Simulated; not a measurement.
# La3Ti2O6, RPBE +U: a self-consistent calculation at fixed positions

Program: an electronic-structure code (development build), plane waves with its own PAW datasets. The cell is a known structure type with other elements put in, at an estimated volume. It was generated, and needn't be a real material.

## Input

Lengths are in Å, energies in eV and positions fractional. Keys for the starting density, mixing and convergence are left out.

```yaml
crystal:
  lattice:
    - [0.0, 4.06209711, 0.0]
    - [4.06209711, 0.0, 0.0]
    - [2.03104855, 2.03104855, -9.88522736]
  atoms:
    - { symbol: La, position: [0.5, 0.5, 0.0], spin: 0.0 }
    - { symbol: La, position: [0.317, 0.317, 0.366], spin: 0.0 }
    - { symbol: La, position: [0.683, 0.683, 0.634], spin: 0.0 }
    - { symbol: Ti, position: [0.0826, 0.0826, 0.8348], spin: 1.0 }
    - { symbol: Ti, position: [0.9174, 0.9174, 0.1652], spin: 1.0 }
    - { symbol: O, position: [0.75, 0.25, 0.5], spin: 0.0 }
    - { symbol: O, position: [0.25, 0.75, 0.5], spin: 0.0 }
    - { symbol: O, position: [0.5838, 0.0838, 0.8324], spin: 0.0 }
    - { symbol: O, position: [0.0838, 0.5838, 0.8324], spin: 0.0 }
    - { symbol: O, position: [0.4162, 0.9162, 0.1676], spin: 0.0 }
    - { symbol: O, position: [0.9162, 0.4162, 0.1676], spin: 0.0 }
kpoints:
  mp_grid: { grid: [5, 5, 2], shift: [0.0, 0.0, 0.0] }
magnetization:
  spin_polarized: true
scf:
  occupations: { method: cold, width: 0.017 }
hamiltonian:
  pseudopotentials: { kind: paw }
  xc: rpbe
  hubbard:
    projectors: all-electron-ortho-atomic
    sites: [{ species: Ti, l: d, u: 7.6, j: 0.43 }]
basis:
  ecutwfc: 420
```

## Result

- Free energy: -27210.5888 eV per cell, -2473.6899 eV per atom (its zero depends on the PAW datasets)
- Energy extrapolated to zero smearing: -27210.5888 eV per cell
- Valence electrons: 93
- k-points at the start of the run: 26 (the crystal's symmetry wasn't imposed)
- Spin: collinear
- Total spin moment of the cell: about 3.3 μB

Electrons near each atom are the smooth valence density's integral over a sphere (radii in Å: La 1.40, Ti 1.40, O 0.95). The spheres may overlap, only waves up to 11 Å⁻¹ are summed, and the values aren't ionic charges. The spin moments are the program's own, from other spheres that don't overlap.

| Atom | Electrons | Spin moment, μB |
|---|---|---|
| La 1 | 8.29 | -0.06 |
| La 2 | 8.26 | 0.01 |
| La 3 | 8.26 | 0.01 |
| Ti 4 | 11.35 | 1.14 |
| Ti 5 | 11.35 | 1.14 |
| O 6 | 5.68 | 0.01 |
| O 7 | 5.68 | 0.01 |
| O 8 | 5.76 | -0.03 |
| O 9 | 5.76 | -0.03 |
| O 10 | 5.76 | -0.03 |
| O 11 | 5.76 | -0.03 |

Long-wave Fourier components of the smooth valence density, as its integral over the cell times exp(-iG·r), in electrons:

| h k l | d, Å | Re | Im |
|---|---|---|---|
| 0 0 1 | 9.885 | 8.09 | 0.00 |
| 0 0 2 | 4.943 | -3.68 | 0.00 |
| 0 1 0 | 3.979 | 4.43 | 0.00 |
| 1 0 0 | 3.979 | 4.43 | 0.00 |
| 0 1 1 | 3.979 | 4.43 | 0.00 |
| 1 0 1 | 3.979 | 4.43 | 0.00 |
| 0 1 -1 | 3.458 | 4.88 | 0.00 |
| 1 0 -1 | 3.458 | 4.88 | 0.00 |
| 0 1 2 | 3.458 | 4.88 | 0.00 |
| 1 0 2 | 3.458 | 4.88 | 0.00 |
| 0 0 3 | 3.295 | -32.1 | 0.00 |
| 1 1 1 | 2.872 | -1.13 | 0.00 |
| 1 -1 0 | 2.872 | -1.13 | 0.00 |
| 0 1 -2 | 2.833 | -21.9 | 0.00 |

This state isn't known to be the ground state.
